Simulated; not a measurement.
# Pb, r2SCAN: a self-consistent calculation at fixed positions

Program: an electronic-structure code (development build), plane waves with its own PAW datasets. The system is an isolated atom, molecule or cluster in a periodic box.

## Input

Lengths are in Å, energies in eV and positions fractional. Keys for the starting density, mixing and convergence are left out.

```yaml
crystal:
  lattice:
    - [7.393824, 0.0, 0.0]
    - [0.0, 7.739824, 0.0]
    - [0.0, 0.0, 7.719602]
  atoms:
    - { symbol: Pb, position: [0.5, 0.5, 0.5], spin: 2.0 }
kpoints:
  mp_grid: { grid: [1, 1, 1], shift: [0.0, 0.0, 0.0] }
magnetization:
  spin_polarized: true
scf:
  occupations: { method: fermi_dirac }
hamiltonian:
  pseudopotentials: { kind: paw }
  xc: r2scan
basis:
  ecutwfc: 500
```

## Result

- Free energy: -11918.0023 eV per cell, -11918.0023 eV per atom (its zero depends on the PAW datasets)
- Energy extrapolated to zero smearing: -11917.9081 eV per cell
- Valence electrons: 14
- k-points at the start of the run: 1
- Spin: collinear
- Total spin moment of the cell: about 2.0 μB

Electrons near each atom are the smooth valence density's integral over a sphere (radii in Å: Pb 1.40). The spheres may overlap, only waves up to 11 Å⁻¹ are summed, and the values aren't ionic charges. The spin moments are the program's own, from other spheres that don't overlap.

| Atom | Electrons | Spin moment, μB |
|---|---|---|
| Pb 1 | 11.87 | 1.96 |

Long-wave Fourier components of the smooth valence density, as its integral over the cell times exp(-iG·r), in electrons:

| h k l | d, Å | Re | Im |
|---|---|---|---|
| 0 1 0 | 7.740 | -12.5 | 0.00 |
| 0 0 1 | 7.720 | -12.5 | 0.00 |
| 1 0 0 | 7.394 | -12.4 | 0.00 |
| 0 1 1 | 5.466 | 11.2 | 0.00 |
| 0 1 -1 | 5.466 | 11.2 | 0.00 |
| 1 1 0 | 5.346 | 11.1 | 0.00 |
| 1 -1 0 | 5.346 | 11.1 | 0.00 |
| 1 0 1 | 5.340 | 11.1 | 0.00 |
| 1 0 -1 | 5.340 | 11.1 | 0.00 |
| 1 1 1 | 4.395 | -10.1 | 0.00 |
| 1 1 -1 | 4.395 | -10.1 | 0.00 |
| 1 -1 1 | 4.395 | -10.1 | 0.00 |
| 1 -1 -1 | 4.395 | -10.1 | 0.00 |
| 0 2 0 | 3.870 | 9.26 | 0.00 |

This state isn't known to be the ground state.
